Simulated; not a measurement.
# Pb2CoTeO6, PBE: a self-consistent calculation at fixed positions

Program: an electronic-structure code (development build), plane waves with its own PAW datasets. The cell is strained, with displaced atoms. It was generated, and needn't be a real material.

## Input

Lengths are in Å, energies in eV and positions fractional. Keys for the starting density, mixing and convergence are left out.

```yaml
crystal:
  lattice:
    - [-2.766244, 2.841261, 4.011213]
    - [2.842211, -2.830454, 4.057302]
    - [2.741661, 2.805871, -4.003569]
  atoms:
    - { symbol: Pb, position: [0.249736, 0.7571, 0.500658] }
    - { symbol: Pb, position: [0.749607, 0.241556, 0.499642] }
    - { symbol: Co, position: [0.008217, 0.003797, 0.008022] }
    - { symbol: Te, position: [0.499548, 0.506139, 0.003939] }
    - { symbol: O, position: [0.264833, 0.261257, 0.51549] }
    - { symbol: O, position: [0.264259, 0.747738, 0.005891] }
    - { symbol: O, position: [0.739488, 0.740009, 0.476948] }
    - { symbol: O, position: [0.739694, 0.259756, 0.000435] }
    - { symbol: O, position: [0.262291, 0.262917, 0.01093] }
    - { symbol: O, position: [0.731378, 0.725627, 0.000615] }
kpoints:
  mp_grid: { grid: [4, 4, 5], shift: [0.5, 0.5, 0.5] }
magnetization:
  spin_polarized: false
scf:
  occupations: { method: fermi_dirac }
  lower_state_search: "off"
hamiltonian:
  pseudopotentials: { kind: paw }
  xc: pbe
basis:
  ecutwfc: 420
```

## Result

- Free energy: -39316.9288 eV per cell, -3931.6929 eV per atom (its zero depends on the PAW datasets)
- Energy extrapolated to zero smearing: -39316.8631 eV per cell
- Valence electrons: 97
- k-points at the start of the run: 40
- Spin: not polarised

Electrons near each atom are the smooth valence density's integral over a sphere (radii in Å: Pb 1.40, Co 1.39, Te 1.40, O 0.95). The spheres may overlap, only waves up to 11 Å⁻¹ are summed, and the values aren't ionic charges.

| Atom | Electrons |
|---|---|
| Pb 1 | 11.75 |
| Pb 2 | 11.75 |
| Co 3 | 16.58 |
| Te 4 | 15.58 |
| O 5 | 5.72 |
| O 6 | 5.74 |
| O 7 | 5.76 |
| O 8 | 5.71 |
| O 9 | 5.69 |
| O 10 | 5.77 |

Long-wave Fourier components of the smooth valence density, as its integral over the cell times exp(-iG·r), in electrons:

| h k l | d, Å | Re | Im |
|---|---|---|---|
| 1 0 0 | 4.632 | -0.21 | -0.77 |
| 0 1 0 | 4.632 | 1.17 | 0.07 |
| 0 1 -1 | 4.620 | -0.47 | 0.48 |
| 1 0 -1 | 4.550 | 0.75 | -0.36 |
| 1 1 -1 | 4.034 | 16.9 | -2.14 |
| 1 -1 0 | 3.988 | 16.7 | -0.26 |
| 0 0 1 | 3.953 | 16.6 | -1.78 |
| 0 2 -1 | 2.853 | 26.5 | -1.27 |
| 1 1 0 | 2.845 | 26.5 | -1.80 |
| 1 -1 1 | 2.824 | 26.2 | -1.35 |
| 2 0 -1 | 2.820 | 26.2 | -1.36 |
| 1 1 -2 | 2.802 | 26.1 | 0.03 |
| 1 -1 -1 | 2.792 | 25.8 | 1.02 |
| 1 2 -1 | 2.441 | 3.88 | 0.15 |

This state isn't known to be the ground state.
